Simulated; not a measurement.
# SnP2O8, PBE with spin-orbit coupling: a self-consistent calculation at fixed positions

Program: an electronic-structure code (development build), plane waves with its own PAW datasets. The cell is a crystal's, with a point defect. It was generated, and needn't be a real material.

## Input

Lengths are in Å, energies in eV and positions fractional. Keys for the starting density, mixing and convergence are left out.

```yaml
crystal:
  lattice:
    - [4.07205, 2.772178, 0.062329]
    - [3.995317, -2.652024, 0.042814]
    - [0.51579, -0.020091, -7.980416]
  atoms:
    - { symbol: Sn, position: [0.007841, 0.992912, 0.500631] }
    - { symbol: P, position: [0.647163, 0.633652, 0.710008] }
    - { symbol: P, position: [0.36349, 0.355385, 0.298507] }
    - { symbol: O, position: [0.747878, 0.262547, 0.689531] }
    - { symbol: O, position: [0.731619, 0.228747, 0.316975] }
    - { symbol: O, position: [0.247642, 0.727373, 0.310146] }
    - { symbol: O, position: [0.300573, 0.769292, 0.707057] }
    - { symbol: O, position: [0.799132, 0.7688, 0.557598] }
    - { symbol: O, position: [0.241287, 0.272748, 0.444944] }
    - { symbol: O, position: [0.66867, 0.699982, 0.901703] }
    - { symbol: O, position: [0.35312, 0.321, 0.121618] }
kpoints:
  mp_grid: { grid: [4, 4, 3], shift: [0.5, 0.5, 0.5] }
magnetization:
  noncollinear: true
  spin_orbit: true
scf:
  occupations: { method: fermi_dirac }
hamiltonian:
  pseudopotentials: { kind: paw_fr }
  xc: pbe
basis:
  ecutwfc: 420
```

## Result

- Free energy: -12071.7668 eV per cell, -1097.4333 eV per atom (its zero depends on the PAW datasets)
- Energy extrapolated to zero smearing: -12071.6173 eV per cell
- Valence electrons: 72
- k-points at the start of the run: 24
- Spin: spinor wavefunctions, with every site's spin moment under 0.01 μB

Electrons near each atom are the smooth valence density's integral over a sphere (radii in Å: Sn 1.40, P 1.39, O 0.95). The spheres may overlap, only waves up to 11 Å⁻¹ are summed, and the values aren't ionic charges.

| Atom | Electrons |
|---|---|
| Sn 1 | 12.98 |
| P 2 | 8.11 |
| P 3 | 9.85 |
| O 4 | 5.71 |
| O 5 | 5.71 |
| O 6 | 5.73 |
| O 7 | 5.75 |
| O 8 | 5.96 |
| O 9 | 6.05 |
| O 10 | 5.56 |
| O 11 | 5.80 |

Long-wave Fourier components of the smooth valence density, as its integral over the cell times exp(-iG·r), in electrons:

| h k l | d, Å | Re | Im |
|---|---|---|---|
| 0 0 1 | 7.986 | -24.7 | -0.21 |
| 1 0 0 | 4.561 | 0.68 | -0.05 |
| 0 1 0 | 4.438 | 2.92 | 0.50 |
| 1 1 0 | 4.027 | 13.0 | 2.97 |
| 1 0 1 | 4.001 | -26.8 | 0.81 |
| 0 0 2 | 3.993 | 0.20 | 0.88 |
| 0 1 1 | 3.936 | -24.5 | 2.31 |
| 1 0 -1 | 3.921 | -1.54 | 0.50 |
| 0 1 -1 | 3.825 | 1.41 | -0.25 |
| 1 1 1 | 3.673 | 1.52 | -2.56 |
| 1 1 -1 | 3.524 | -23.2 | -2.02 |
| 1 0 2 | 3.040 | 12.2 | 1.20 |
| 0 1 2 | 3.020 | 7.54 | 0.35 |
| 1 0 -2 | 2.970 | 11.1 | 0.93 |

A later search on this cell and these settings reached a state 21 meV per atom lower, so the state above isn't the ground state.
